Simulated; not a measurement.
# F4C4H2Hf2, r2SCAN: a self-consistent calculation at fixed positions

Program: an electronic-structure code (development build), plane waves with its own PAW datasets. The cell is a known structure type with other elements put in, at an estimated volume. It was generated, and needn't be a real material.

## Input

Lengths are in Å, energies in eV and positions fractional. Keys for the starting density, mixing and convergence are left out.

```yaml
crystal:
  lattice:
    - [3.623479, 0.0, 0.0]
    - [1.050019, 5.24532, 0.0]
    - [0.478284, 1.796124, 7.893979]
  atoms:
    - { symbol: F, position: [0.89721, 0.81525, 0.71909] }
    - { symbol: F, position: [0.10279, 0.18475, 0.28091] }
    - { symbol: F, position: [0.59625, 0.27147, 0.64509] }
    - { symbol: F, position: [0.40375, 0.72853, 0.35491] }
    - { symbol: C, position: [0.7996, 0.06094, 0.75257] }
    - { symbol: C, position: [0.2004, 0.93906, 0.24743] }
    - { symbol: C, position: [0.9194, 0.10644, 0.93227] }
    - { symbol: C, position: [0.0806, 0.89356, 0.06773] }
    - { symbol: H, position: [0.860289, 0.321404, 0.94742] }
    - { symbol: H, position: [0.139711, 0.678596, 0.05258] }
    - { symbol: Hf, position: [0.4499, 0.6788, 0.6228] }
    - { symbol: Hf, position: [0.5501, 0.3212, 0.3772] }
kpoints:
  mp_grid: { grid: [5, 4, 3], shift: [0.5, 0.5, 0.5] }
magnetization:
  spin_polarized: false
scf:
  occupations: { method: fermi_dirac, width: 0.0181 }
  lower_state_search: "off"
hamiltonian:
  pseudopotentials: { kind: paw }
  xc: r2scan
basis:
  ecutwfc: 500
```

## Result

- Free energy: -35723.0698 eV per cell, -2976.9225 eV per atom (its zero depends on the PAW datasets)
- Energy extrapolated to zero smearing: -35723.0667 eV per cell
- Valence electrons: 98
- k-points at the start of the run: 30
- Spin: not polarised

Electrons near each atom are the smooth valence density's integral over a sphere (radii in Å: F 0.96, C 1.06, H 0.66, Hf 1.40). The spheres may overlap, only waves up to 11 Å⁻¹ are summed, and the values aren't ionic charges.

| Atom | Electrons |
|---|---|
| F 1 | 6.94 |
| F 2 | 6.94 |
| F 3 | 6.95 |
| F 4 | 6.95 |
| C 5 | 4.75 |
| C 6 | 4.75 |
| C 7 | 4.18 |
| C 8 | 4.18 |
| H 9 | 0.78 |
| H 10 | 0.78 |
| Hf 11 | 24.10 |
| Hf 12 | 24.10 |

Long-wave Fourier components of the smooth valence density, as its integral over the cell times exp(-iG·r), in electrons:

| h k l | d, Å | Re | Im |
|---|---|---|---|
| 0 0 1 | 7.894 | -37.0 | 0.00 |
| 0 1 0 | 5.115 | -5.19 | 0.00 |
| 0 1 1 | 4.806 | -6.17 | 0.00 |
| 0 0 2 | 3.947 | -12.8 | 0.00 |
| 0 1 -1 | 3.914 | 38.7 | 0.00 |
| 1 0 0 | 3.553 | -29.5 | 0.00 |
| 0 1 2 | 3.526 | 24.0 | 0.00 |
| 1 0 1 | 3.258 | 24.4 | 0.00 |
| 1 0 -1 | 3.222 | 42.2 | 0.00 |
| 1 1 0 | 3.215 | 37.7 | 0.00 |
| 1 1 1 | 3.150 | -17.9 | 0.00 |
| 0 1 -2 | 2.835 | -32.7 | 0.00 |
| 1 1 -1 | 2.830 | -14.7 | 0.00 |
| 1 1 2 | 2.703 | -10.1 | 0.00 |

This state isn't known to be the ground state.
